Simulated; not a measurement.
# Sn2S2Ni3, PBEsol with spin-orbit coupling: a self-consistent calculation at fixed positions

Program: an electronic-structure code (development build), plane waves with its own PAW datasets. The cell is strained, with displaced atoms. It was generated, and needn't be a real material.

## Input

Lengths are in Å, energies in eV and positions fractional. Keys for the starting density, mixing and convergence are left out.

```yaml
crystal:
  lattice:
    - [2.770667, 1.586321, 4.485243]
    - [-2.822941, 1.62137, 4.505142]
    - [0.004216, -3.201278, 4.492892]
  atoms:
    - { symbol: Sn, position: [0.497036, 0.480111, 0.515648] }
    - { symbol: S, position: [0.27508, 0.18222, 0.204579] }
    - { symbol: S, position: [0.781104, 0.776715, 0.812822] }
    - { symbol: Ni, position: [0.477516, 0.515233, 0.028799], spin: 2, spin_axis: [0.00076, -0.58029, 0.81441] }
    - { symbol: Ni, position: [0.006725, 0.47654, 0.477982], spin: 2, spin_axis: [0.00076, -0.58029, 0.81441] }
    - { symbol: Ni, position: [0.509946, 0.023957, 0.454195], spin: 2, spin_axis: [0.00076, -0.58029, 0.81441] }
    - { symbol: Sn, position: [0.967743, 0.016518, 0.013601] }
kpoints:
  mp_grid: { grid: [4, 4, 4], shift: [0.5, 0.0, 0.5] }
magnetization:
  noncollinear: true
  spin_orbit: true
scf:
  occupations: { method: fermi_dirac }
hamiltonian:
  pseudopotentials: { kind: paw_fr }
  xc: pbesol
basis:
  ecutwfc: 420
```

## Result

- Free energy: -31091.2564 eV per cell, -4441.6081 eV per atom (its zero depends on the PAW datasets)
- Energy extrapolated to zero smearing: -31091.1913 eV per cell
- Valence electrons: 94
- k-points at the start of the run: 64
- Spin: spinor wavefunctions, with every site's spin moment under 0.01 μB

Electrons near each atom are the smooth valence density's integral over a sphere (radii in Å: Sn 1.40, S 1.32, Ni 1.38). The spheres may overlap, only waves up to 11 Å⁻¹ are summed, and the values aren't ionic charges.

| Atom | Electrons |
|---|---|
| Sn 1 | 12.15 |
| S 2 | 5.72 |
| S 3 | 5.27 |
| Ni 4 | 17.93 |
| Ni 5 | 17.68 |
| Ni 6 | 18.12 |
| Sn 7 | 12.19 |

Long-wave Fourier components of the smooth valence density, as its integral over the cell times exp(-iG·r), in electrons:

| h k l | d, Å | Re | Im |
|---|---|---|---|
| 0 1 0 | 4.582 | -13.3 | -5.30 |
| 0 0 1 | 4.525 | -12.4 | -9.51 |
| 1 0 0 | 4.520 | -15.6 | 0.03 |
| 1 1 1 | 4.494 | 41.5 | 3.01 |
| 1 0 1 | 3.930 | -2.52 | 4.50 |
| 0 1 1 | 3.925 | -1.40 | 4.34 |
| 1 1 0 | 3.914 | -2.13 | 5.02 |
| 1 -1 0 | 2.797 | 5.71 | 4.55 |
| 0 1 -1 | 2.795 | 7.56 | 7.00 |
| 1 2 1 | 2.779 | 5.79 | -2.37 |
| 1 0 -1 | 2.765 | 5.84 | -3.83 |
| 1 1 2 | 2.758 | 5.47 | -15.0 |
| 2 1 1 | 2.753 | 4.75 | 3.49 |
| 1 -1 1 | 2.389 | 35.0 | 7.12 |

This state isn't known to be the ground state.
